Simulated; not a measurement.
# Pr3H6, LDA: a self-consistent calculation at fixed positions

Program: an electronic-structure code (development build), plane waves with its own PAW datasets. The cell is a slab in vacuum. It was generated, and needn't be a real material.

## Input

Lengths are in Å, energies in eV and positions fractional. Keys for the starting density, mixing and convergence are left out.

```yaml
crystal:
  lattice:
    - [3.982783, 0.0, 0.0]
    - [2.19072, -3.542802, 0.0]
    - [0.0, 0.0, 24.69820065]
  atoms:
    - { symbol: Pr, position: [0.159269, 0.218759, 0.36574543] }
    - { symbol: Pr, position: [0.500985, 0.484049, 0.49919836] }
    - { symbol: Pr, position: [0.874666, 0.897423, 0.64089833] }
    - { symbol: H, position: [0.542217, 0.469335, 0.40017386] }
    - { symbol: H, position: [0.797405, 0.859481, 0.52670184] }
    - { symbol: H, position: [0.179736, 0.218066, 0.65584538] }
    - { symbol: H, position: [0.853554, 0.87854, 0.34415463] }
    - { symbol: H, position: [0.156742, 0.155892, 0.47480517] }
    - { symbol: H, position: [0.546762, 0.515854, 0.59073457] }
kpoints:
  mp_grid: { grid: [5, 5, 1], shift: [0.0, 0.0, 0.0] }
magnetization:
  spin_polarized: false
scf:
  occupations: { method: fermi_dirac }
  lower_state_search: "off"
hamiltonian:
  pseudopotentials: { kind: paw }
  xc: lda
efield:
  axis: 3
  dipole_correction: true
basis:
  ecutwfc: 420
```

## Result

- Free energy: -20350.5395 eV per cell, -2261.1711 eV per atom (its zero depends on the PAW datasets)
- Energy extrapolated to zero smearing: -20349.7313 eV per cell
- Valence electrons: 45
- k-points at the start of the run: 13
- Spin: not polarised

Electrons near each atom are the smooth valence density's integral over a sphere (radii in Å: Pr 1.40, H 0.66). The spheres may overlap, only waves up to 11 Å⁻¹ are summed, and the values aren't ionic charges.

| Atom | Electrons |
|---|---|
| Pr 1 | 10.36 |
| Pr 2 | 10.35 |
| Pr 3 | 10.34 |
| H 4 | 0.63 |
| H 5 | 0.61 |
| H 6 | 0.64 |
| H 7 | 0.63 |
| H 8 | 0.62 |
| H 9 | 0.61 |

Long-wave Fourier components of the smooth valence density, as the integral over the cell of the density times exp(-iG·r), in electrons:

| h k l | d, Å | Re | Im |
|---|---|---|---|
| 0 0 1 | 24.698 | -34.2 | 0.24 |
| 0 0 2 | 12.349 | 10.3 | 0.31 |
| 0 0 3 | 8.233 | 8.58 | -1.33 |
| 0 0 4 | 6.175 | -10.6 | 1.66 |
| 0 0 5 | 4.940 | -1.81 | -0.68 |
| 0 0 6 | 4.116 | 16.2 | -0.97 |
| 1 1 0 | 3.554 | 2.88 | 2.59 |
| 0 1 0 | 3.543 | 0.13 | -3.66 |
| 0 0 7 | 3.528 | -21.5 | 1.92 |
| 1 1 1 | 3.518 | -11.8 | 2.12 |
| 1 1 -1 | 3.518 | 3.34 | -5.31 |
| 0 1 1 | 3.507 | -4.81 | 5.65 |
| 0 1 -1 | 3.507 | 9.51 | -0.10 |
| 1 1 2 | 3.415 | 16.9 | -5.30 |

This state isn't known to be the ground state. Spin polarisation was switched off, and a magnetic state may lie much lower.
